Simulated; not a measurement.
# Ti10As4Fe2, r2SCAN: a self-consistent calculation at fixed positions

Program: an electronic-structure code (development build), plane waves with its own PAW datasets. The cell is a known structure type with other elements put in, then strained and with its atoms displaced. It was generated, and needn't be a real material.

## Input

Lengths are in Å, energies in eV and positions fractional. Keys for the starting density, mixing and convergence are left out.

```yaml
crystal:
  lattice:
    - [-0.012451, 0.134144, 4.946425]
    - [4.99313, -5.308231, 2.326391]
    - [4.881325, 5.183974, -2.351332]
  atoms:
    - { symbol: Ti, position: [0.746624, 0.500479, 0.496974] }
    - { symbol: Ti, position: [0.248367, 0.503327, 0.495718] }
    - { symbol: As, position: [0.662322, 0.49979, 0.829125] }
    - { symbol: As, position: [0.155488, 0.177765, 0.499192] }
    - { symbol: As, position: [0.342439, 0.501881, 0.186403] }
    - { symbol: As, position: [0.838758, 0.816105, 0.500928] }
    - { symbol: Ti, position: [0.229503, 0.843624, 0.298922] }
    - { symbol: Ti, position: [0.079361, 0.711106, 0.856258] }
    - { symbol: Ti, position: [0.781375, 0.143649, 0.696488] }
    - { symbol: Ti, position: [0.936775, 0.295519, 0.14825] }
    - { symbol: Ti, position: [0.29266, 0.284605, 0.848599] }
    - { symbol: Ti, position: [0.431332, 0.861019, 0.703224] }
    - { symbol: Ti, position: [0.729285, 0.706956, 0.145303] }
    - { symbol: Ti, position: [0.567708, 0.144402, 0.294537] }
    - { symbol: Fe, position: [0.241746, 0.001846, 0.997444] }
    - { symbol: Fe, position: [0.750792, 0.996491, 0.998165] }
kpoints:
  mp_grid: { grid: [4, 3, 3], shift: [0.5, 0.5, 0.5] }
magnetization:
  spin_polarized: false
scf:
  occupations: { method: fermi_dirac }
  lower_state_search: "off"
hamiltonian:
  pseudopotentials: { kind: paw }
  xc: r2scan
basis:
  ecutwfc: 500
```

## Result

- Free energy: -53482.8053 eV per cell, -3342.6753 eV per atom (its zero depends on the PAW datasets)
- Energy extrapolated to zero smearing: -53482.4747 eV per cell
- Valence electrons: 212
- k-points at the start of the run: 18
- Spin: not polarised

Electrons near each atom are the smooth valence density's integral over a sphere (radii in Å: Ti 1.40, As 1.40, Fe 1.40). The spheres may overlap, only waves up to 11 Å⁻¹ are summed, and the values aren't ionic charges.

| Atom | Electrons |
|---|---|
| Ti 1 | 11.20 |
| Ti 2 | 11.20 |
| As 3 | 14.33 |
| As 4 | 14.39 |
| As 5 | 14.41 |
| As 6 | 14.41 |
| Ti 7 | 10.86 |
| Ti 8 | 10.83 |
| Ti 9 | 10.85 |
| Ti 10 | 10.83 |
| Ti 11 | 10.84 |
| Ti 12 | 10.85 |
| Ti 13 | 10.87 |
| Ti 14 | 10.83 |
| Fe 15 | 15.91 |
| Fe 16 | 15.91 |

Long-wave Fourier components of the smooth valence density, as its integral over the cell times exp(-iG·r), in electrons:

| h k l | d, Å | Re | Im |
|---|---|---|---|
| 0 1 0 | 7.317 | 7.81 | 1.05 |
| 0 0 1 | 7.143 | 5.80 | -0.75 |
| 0 1 -1 | 5.306 | 12.6 | -2.66 |
| 0 1 1 | 4.936 | 13.9 | 3.17 |
| 1 0 0 | 4.572 | 0.04 | -0.30 |
| 1 0 -1 | 4.426 | 1.43 | 0.78 |
| 1 1 0 | 4.412 | -0.58 | -0.12 |
| 1 1 -1 | 4.393 | -0.14 | -0.28 |
| 0 2 0 | 3.658 | 12.2 | -1.43 |
| 0 0 2 | 3.572 | 13.9 | 2.17 |
| 1 -1 0 | 3.500 | 14.2 | -0.81 |
| 1 0 1 | 3.454 | -13.2 | 0.16 |
| 1 -1 -1 | 3.378 | -12.9 | -2.48 |
| 0 2 -1 | 3.356 | 18.0 | 0.41 |

This state isn't known to be the ground state.
